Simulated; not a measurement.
# LaS, r2SCAN +U with spin-orbit coupling: a self-consistent calculation at fixed positions

Program: an electronic-structure code (development build), plane waves with its own PAW datasets. The cell is a known structure type with other elements put in, at an estimated volume. It was generated, and needn't be a real material.

## Input

Lengths are in Å, energies in eV and positions fractional. Keys for the starting density, mixing and convergence are left out.

```yaml
crystal:
  lattice:
    - [0.0, 2.85286, 2.85286]
    - [2.85286, 0.0, 2.85286]
    - [2.85286, 2.85286, 0.0]
  atoms:
    - { symbol: La, position: [0.5, 0.5, 0.5] }
    - { symbol: S, position: [0.0, 0.0, 0.0] }
kpoints:
  mp_grid: { grid: [6, 6, 6], shift: [0.0, 0.0, 0.0] }
magnetization:
  noncollinear: true
  spin_orbit: true
scf:
  occupations: { method: cold, width: 0.118 }
hamiltonian:
  pseudopotentials: { kind: paw_fr }
  xc: r2scan
  hubbard:
    projectors: all-electron-ortho-atomic
    sites: [{ species: La, l: f, u: 7.57, j: 0.76 }]
basis:
  ecutwfc: 500
```

## Result

- Free energy: -7160.4200 eV per cell, -3580.2100 eV per atom (its zero depends on the PAW datasets)
- Energy extrapolated to zero smearing: -7160.4196 eV per cell
- Valence electrons: 17
- k-points at the start of the run: 16
- Spin: spinor wavefunctions, with every site's spin moment under 0.01 μB

Electrons near each atom are the smooth valence density's integral over a sphere (radii in Å: La 1.40, S 1.32). The spheres may overlap, only waves up to 11 Å⁻¹ are summed, and the values aren't ionic charges.

| Atom | Electrons |
|---|---|
| La 1 | 8.28 |
| S 2 | 5.58 |

Eigenvalues of the Hubbard occupation matrices (spin and orbital together):

- La 1 4f: 0.00 0.00 0.01 0.01 0.01 0.01 0.01 0.01 0.01 0.01 0.01 0.01 0.01 0.01

Long-wave Fourier components of the smooth valence density, as its integral over the cell times exp(-iG·r), in electrons:

| h k l | d, Å | Re | Im |
|---|---|---|---|
| 0 0 1 | 3.294 | -1.50 | 0.00 |
| 0 1 0 | 3.294 | -1.50 | 0.00 |
| 1 0 0 | 3.294 | -1.50 | 0.00 |
| 1 1 1 | 3.294 | -1.50 | 0.00 |
| 0 1 1 | 2.853 | 6.09 | 0.00 |
| 1 0 1 | 2.853 | 6.09 | 0.00 |
| 1 1 0 | 2.853 | 6.09 | 0.00 |
| 0 1 -1 | 2.017 | 2.25 | 0.00 |
| 1 0 -1 | 2.017 | 2.25 | 0.00 |
| 1 1 2 | 2.017 | 2.25 | 0.00 |
| 1 2 1 | 2.017 | 2.25 | 0.00 |
| 1 -1 0 | 2.017 | 2.25 | 0.00 |
| 2 1 1 | 2.017 | 2.25 | 0.00 |
| 0 1 2 | 1.720 | -0.38 | 0.00 |

This state isn't known to be the ground state.
